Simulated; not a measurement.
# Dy8Ge8Al4, PBE: a self-consistent calculation at fixed positions

Program: an electronic-structure code (development build), plane waves with its own PAW datasets. The cell is a slab in vacuum. It was generated, and needn't be a real material.

## Input

Lengths are in Å, energies in eV and positions fractional. Keys for the starting density, mixing and convergence are left out.

```yaml
crystal:
  lattice:
    - [4.218475, 0.0, 0.0]
    - [0.203786, 7.118271, 0.0]
    - [0.0, 0.0, 26.752404]
  atoms:
    - { symbol: Dy, position: [0.493308, 0.117094, 0.209552] }
    - { symbol: Dy, position: [0.411336, 0.05305, 0.489475] }
    - { symbol: Dy, position: [0.517745, 0.27032, 0.0669] }
    - { symbol: Dy, position: [0.486504, 0.224365, 0.335191] }
    - { symbol: Dy, position: [0.496473, 0.798505, 0.102566] }
    - { symbol: Dy, position: [0.443765, 0.785595, 0.381693] }
    - { symbol: Dy, position: [0.468049, 0.620552, 0.242118] }
    - { symbol: Dy, position: [0.443648, 0.545715, 0.524557] }
    - { symbol: Ge, position: [0.036498, 0.600869, 0.04167] }
    - { symbol: Ge, position: [0.964299, 0.577655, 0.32236] }
    - { symbol: Ge, position: [0.024419, 0.800811, 0.189553] }
    - { symbol: Ge, position: [0.993783, 0.773486, 0.472855] }
    - { symbol: Ge, position: [0.981854, 0.357233, 0.252324] }
    - { symbol: Ge, position: [0.03586, 0.283946, 0.547105] }
    - { symbol: Ge, position: [0.954315, 0.15725, 0.121303] }
    - { symbol: Ge, position: [0.914278, 0.017355, 0.399122] }
    - { symbol: Al, position: [0.063717, 0.991915, 0.031906] }
    - { symbol: Al, position: [0.873903, 0.907866, 0.284866] }
    - { symbol: Al, position: [0.969237, 0.43225, 0.154184] }
    - { symbol: Al, position: [0.038088, 0.434896, 0.440144] }
kpoints:
  mp_grid: { grid: [4, 3, 1], shift: [0.5, 0.5, 0.0] }
magnetization:
  spin_polarized: false
scf:
  occupations: { method: fermi_dirac }
  lower_state_search: "off"
hamiltonian:
  pseudopotentials: { kind: paw }
  xc: pbe
basis:
  ecutwfc: 420
```

## Result

- Free energy: -121329.5426 eV per cell, -6066.4771 eV per atom (its zero depends on the PAW datasets)
- Energy extrapolated to zero smearing: -121326.5198 eV per cell
- Valence electrons: 284
- k-points at the start of the run: 6
- Spin: not polarised

Electrons near each atom are the smooth valence density's integral over a sphere (radii in Å: Dy 1.40, Ge 1.40, Al 1.40). The spheres may overlap, only waves up to 11 Å⁻¹ are summed, and the values aren't ionic charges.

| Atom | Electrons |
|---|---|
| Dy 1 | 17.94 |
| Dy 2 | 17.94 |
| Dy 3 | 18.02 |
| Dy 4 | 17.85 |
| Dy 5 | 17.88 |
| Dy 6 | 17.99 |
| Dy 7 | 18.06 |
| Dy 8 | 17.97 |
| Ge 9 | 12.73 |
| Ge 10 | 13.07 |
| Ge 11 | 13.04 |
| Ge 12 | 13.09 |
| Ge 13 | 13.17 |
| Ge 14 | 12.86 |
| Ge 15 | 13.37 |
| Ge 16 | 13.07 |
| Al 17 | 1.91 |
| Al 18 | 2.04 |
| Al 19 | 2.20 |
| Al 20 | 1.84 |

Long-wave Fourier components of the smooth valence density, as the integral over the cell of the density times exp(-iG·r), in electrons:

| h k l | d, Å | Re | Im |
|---|---|---|---|
| 0 0 1 | 26.752 | -38.9 | -154 |
| 0 0 2 | 13.376 | 22.0 | -20.7 |
| 0 0 3 | 8.918 | -35.0 | -23.0 |
| 0 1 0 | 7.118 | 3.33 | 1.87 |
| 0 1 1 | 6.879 | 0.88 | -12.8 |
| 0 1 -1 | 6.879 | -10.4 | 1.84 |
| 0 0 4 | 6.688 | 24.1 | -34.9 |
| 0 1 2 | 6.284 | -7.72 | 9.52 |
| 0 1 -2 | 6.284 | 21.6 | -2.57 |
| 0 1 3 | 5.563 | -3.90 | -43.5 |
| 0 1 -3 | 5.563 | -41.1 | 33.0 |
| 0 0 5 | 5.351 | -28.6 | -7.71 |
| 0 1 4 | 4.874 | -64.5 | 42.5 |
| 0 1 -4 | 4.874 | -4.68 | -50.6 |

This state isn't known to be the ground state. Spin polarisation was switched off, and a magnetic state may lie much lower.
